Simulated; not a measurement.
# S4CdAl2, PBE: a self-consistent calculation at fixed positions

Program: an electronic-structure code (development build), plane waves with its own PAW datasets. The cell matches entry 1537364 of the Crystallography Open Database, at 0.995 times its volume per atom.

## Input

Lengths are in Å, energies in eV and positions fractional. Keys for the starting density, mixing and convergence are left out.

```yaml
crystal:
  lattice:
    - [0.0, 5.55386, 0.0]
    - [5.55386, 0.0, 0.0]
    - [2.77693, 2.77693, -5.150596]
  atoms:
    - { symbol: S, position: [0.37, 0.38, 0.74] }
    - { symbol: S, position: [0.62, 0.11, 0.26] }
    - { symbol: S, position: [0.89, 0.88, 0.74] }
    - { symbol: S, position: [0.12, 0.63, 0.26] }
    - { symbol: Cd, position: [0.5, 0.5, 0.0] }
    - { symbol: Al, position: [0.75, 0.25, 0.5] }
    - { symbol: Al, position: [0.0, 0.0, 0.0] }
kpoints:
  mp_grid: { grid: [4, 4, 4], shift: [0.0, 0.0, 0.5] }
magnetization:
  spin_polarized: false
scf:
  occupations: { method: fermi_dirac }
  lower_state_search: "off"
hamiltonian:
  pseudopotentials: { kind: paw }
  xc: pbe
basis:
  ecutwfc: 420
```

## Result

- Free energy: -12943.9973 eV per cell, -1849.1425 eV per atom (its zero depends on the PAW datasets)
- Energy extrapolated to zero smearing: -12943.9973 eV per cell
- Valence electrons: 50
- k-points at the start of the run: 12
- Spin: not polarised

Electrons near each atom are the smooth valence density's integral over a sphere (radii in Å: S 1.32, Cd 1.40, Al 1.40). The spheres may overlap, only waves up to 11 Å⁻¹ are summed, and the values aren't ionic charges.

| Atom | Electrons |
|---|---|
| S 1 | 5.42 |
| S 2 | 5.42 |
| S 3 | 5.42 |
| S 4 | 5.42 |
| Cd 5 | 18.99 |
| Al 6 | 2.19 |
| Al 7 | 2.20 |

Long-wave Fourier components of the smooth valence density, as its integral over the cell times exp(-iG·r), in electrons:

| h k l | d, Å | Re | Im |
|---|---|---|---|
| 0 0 1 | 5.151 | 15.9 | 0.00 |
| 0 1 0 | 4.889 | -15.0 | -1.02 |
| 1 0 0 | 4.889 | -15.0 | 1.02 |
| 0 1 1 | 4.889 | -15.0 | 1.02 |
| 1 0 1 | 4.889 | -15.0 | -1.02 |
| 1 1 1 | 3.927 | 15.4 | 0.00 |
| 1 -1 0 | 3.927 | 15.4 | 0.00 |
| 1 1 0 | 3.123 | 14.8 | 11.4 |
| 1 1 2 | 3.123 | 14.8 | -11.4 |
| 1 -1 1 | 3.123 | 14.8 | 11.4 |
| 1 -1 -1 | 3.123 | 14.8 | -11.4 |
| 0 1 2 | 2.921 | -13.1 | -0.44 |
| 0 1 -1 | 2.921 | -13.1 | 0.44 |
| 1 0 2 | 2.921 | -13.1 | 0.44 |

This state isn't known to be the ground state.
